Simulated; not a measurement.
# Sc6Co2C8, PBE: a self-consistent calculation at fixed positions

Program: an electronic-structure code (development build), plane waves with its own PAW datasets. The cell is a slab in vacuum. It was generated, and needn't be a real material.

## Input

Lengths are in Å, energies in eV and positions fractional. Keys for the starting density, mixing and convergence are left out.

```yaml
crystal:
  lattice:
    - [3.496425, 0.0, 0.0]
    - [0.005362, -4.439914, 0.0]
    - [0.0, 0.0, 24.31092]
  atoms:
    - { symbol: Sc, position: [0.564745, 0.046058, 0.031246] }
    - { symbol: Sc, position: [0.024093, 0.558862, 0.27895] }
    - { symbol: Sc, position: [0.039643, 0.052101, 0.182287] }
    - { symbol: Sc, position: [0.574903, 0.538428, 0.433865] }
    - { symbol: Sc, position: [0.538006, 0.57255, 0.126065] }
    - { symbol: Sc, position: [0.035996, 0.028584, 0.373654] }
    - { symbol: Co, position: [0.067695, 0.555404, 0.030495] }
    - { symbol: Co, position: [0.554299, 0.057659, 0.282218] }
    - { symbol: C, position: [0.088112, 0.206867, 0.091327] }
    - { symbol: C, position: [0.569997, 0.710685, 0.341027] }
    - { symbol: C, position: [0.054039, 0.884571, 0.089966] }
    - { symbol: C, position: [0.603866, 0.406588, 0.342298] }
    - { symbol: C, position: [0.521943, 0.400637, 0.223513] }
    - { symbol: C, position: [0.07509, 0.843471, 0.459133] }
    - { symbol: C, position: [0.580968, 0.710273, 0.218745] }
    - { symbol: C, position: [0.088475, 0.214215, 0.461656] }
kpoints:
  mp_grid: { grid: [5, 4, 1], shift: [0.5, 0.0, 0.0] }
magnetization:
  spin_polarized: false
scf:
  occupations: { method: fermi_dirac }
  lower_state_search: "off"
hamiltonian:
  pseudopotentials: { kind: paw }
  xc: pbe
basis:
  ecutwfc: 420
```

## Result

- Free energy: -25074.3823 eV per cell, -1567.1489 eV per atom (its zero depends on the PAW datasets)
- Energy extrapolated to zero smearing: -25074.2068 eV per cell
- Valence electrons: 132
- k-points at the start of the run: 11
- Spin: not polarised

Electrons near each atom are the smooth valence density's integral over a sphere (radii in Å: Sc 1.40, Co 1.39, C 1.06). The spheres may overlap, only waves up to 11 Å⁻¹ are summed, and the values aren't ionic charges.

| Atom | Electrons |
|---|---|
| Sc 1 | 9.62 |
| Sc 2 | 9.99 |
| Sc 3 | 9.73 |
| Sc 4 | 9.80 |
| Sc 5 | 9.74 |
| Sc 6 | 9.85 |
| Co 7 | 16.61 |
| Co 8 | 17.00 |
| C 9 | 4.07 |
| C 10 | 4.27 |
| C 11 | 4.13 |
| C 12 | 4.23 |
| C 13 | 4.15 |
| C 14 | 3.65 |
| C 15 | 4.16 |
| C 16 | 3.58 |

Long-wave Fourier components of the smooth valence density, as its integral over the cell times exp(-iG·r), in electrons:

| h k l | d, Å | Re | Im |
|---|---|---|---|
| 0 0 1 | 24.311 | 12.5 | -83.1 |
| 0 0 2 | 12.155 | -0.50 | 0.84 |
| 0 0 3 | 8.104 | 20.6 | -20.1 |
| 0 0 4 | 6.078 | 14.7 | -16.7 |
| 0 0 5 | 4.862 | 0.30 | -28.9 |
| 0 1 0 | 4.440 | -0.46 | 3.09 |
| 0 1 1 | 4.368 | -6.22 | -2.35 |
| 0 1 -1 | 4.368 | -6.05 | 8.59 |
| 0 1 2 | 4.170 | -11.4 | 10.0 |
| 0 1 -2 | 4.170 | -15.9 | 0.25 |
| 0 0 6 | 4.052 | -1.40 | 0.67 |
| 0 1 3 | 3.894 | 6.21 | 10.2 |
| 0 1 -3 | 3.894 | -4.30 | -9.80 |
| 0 1 4 | 3.585 | -2.26 | -2.52 |

This state isn't known to be the ground state.
